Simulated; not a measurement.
# PdSe4, r2SCAN: a self-consistent calculation at fixed positions

Program: an electronic-structure code (development build), plane waves with its own PAW datasets. The system is an isolated atom, molecule or cluster in a periodic box.

## Input

Lengths are in Å, energies in eV and positions fractional. Keys for the starting density, mixing and convergence are left out.

```yaml
crystal:
  lattice:
    - [13.476665, 0.0, 0.0]
    - [0.0, 13.476665, 0.0]
    - [0.0, 0.0, 13.476665]
  atoms:
    - { symbol: Pd, position: [0.5, 0.5, 0.5], spin: 1 }
    - { symbol: Se, position: [0.413508119, 0.637429819, 0.410489527] }
    - { symbol: Se, position: [0.61742406, 0.492380891, 0.35604589] }
    - { symbol: Se, position: [0.38257594, 0.507619109, 0.64395411] }
    - { symbol: Se, position: [0.586491881, 0.362570181, 0.589510473] }
kpoints:
  mp_grid: { grid: [1, 1, 1], shift: [0.0, 0.0, 0.0] }
magnetization:
  spin_polarized: true
scf:
  occupations: { method: fermi_dirac }
hamiltonian:
  pseudopotentials: { kind: paw }
  xc: r2scan
basis:
  ecutwfc: 500
```

## Result

- Free energy: -28892.9163 eV per cell, -5778.5833 eV per atom (its zero depends on the PAW datasets)
- Energy extrapolated to zero smearing: -28892.8362 eV per cell
- Valence electrons: 82
- k-points at the start of the run: 1 (the crystal's symmetry wasn't imposed)
- Spin: collinear
- Total spin moment of the cell: about 6.0 μB

Electrons near each atom are the smooth valence density's integral over a sphere (radii in Å: Pd 1.40, Se 1.40). The spheres may overlap, only waves up to 11 Å⁻¹ are summed, and the values aren't ionic charges. The spin moments are the program's own, from other spheres that don't overlap.

| Atom | Electrons | Spin moment, μB |
|---|---|---|
| Pd 1 | 17.22 | 0.45 |
| Se 2 | 14.64 | 0.79 |
| Se 3 | 14.63 | 0.79 |
| Se 4 | 14.63 | 0.79 |
| Se 5 | 14.64 | 0.79 |

Long-wave Fourier components of the smooth valence density, as its integral over the cell times exp(-iG·r), in electrons:

| h k l | d, Å | Re | Im |
|---|---|---|---|
| 0 0 1 | 13.477 | -63.3 | 0.00 |
| 0 1 0 | 13.477 | -69.1 | 0.00 |
| 1 0 0 | 13.477 | -67.4 | 0.00 |
| 0 1 1 | 9.529 | 64.0 | 0.00 |
| 0 1 -1 | 9.529 | 41.6 | 0.00 |
| 1 0 1 | 9.529 | 60.9 | 0.00 |
| 1 0 -1 | 9.529 | 45.5 | 0.00 |
| 1 1 0 | 9.529 | 69.6 | 0.00 |
| 1 -1 0 | 9.529 | 43.7 | 0.00 |
| 1 1 1 | 7.781 | -74.8 | 0.00 |
| 1 1 -1 | 7.781 | -35.0 | 0.00 |
| 1 -1 1 | 7.781 | -34.8 | 0.00 |
| 1 -1 -1 | 7.781 | -33.0 | 0.00 |
| 0 0 2 | 6.738 | 22.1 | 0.01 |

This state isn't known to be the ground state.
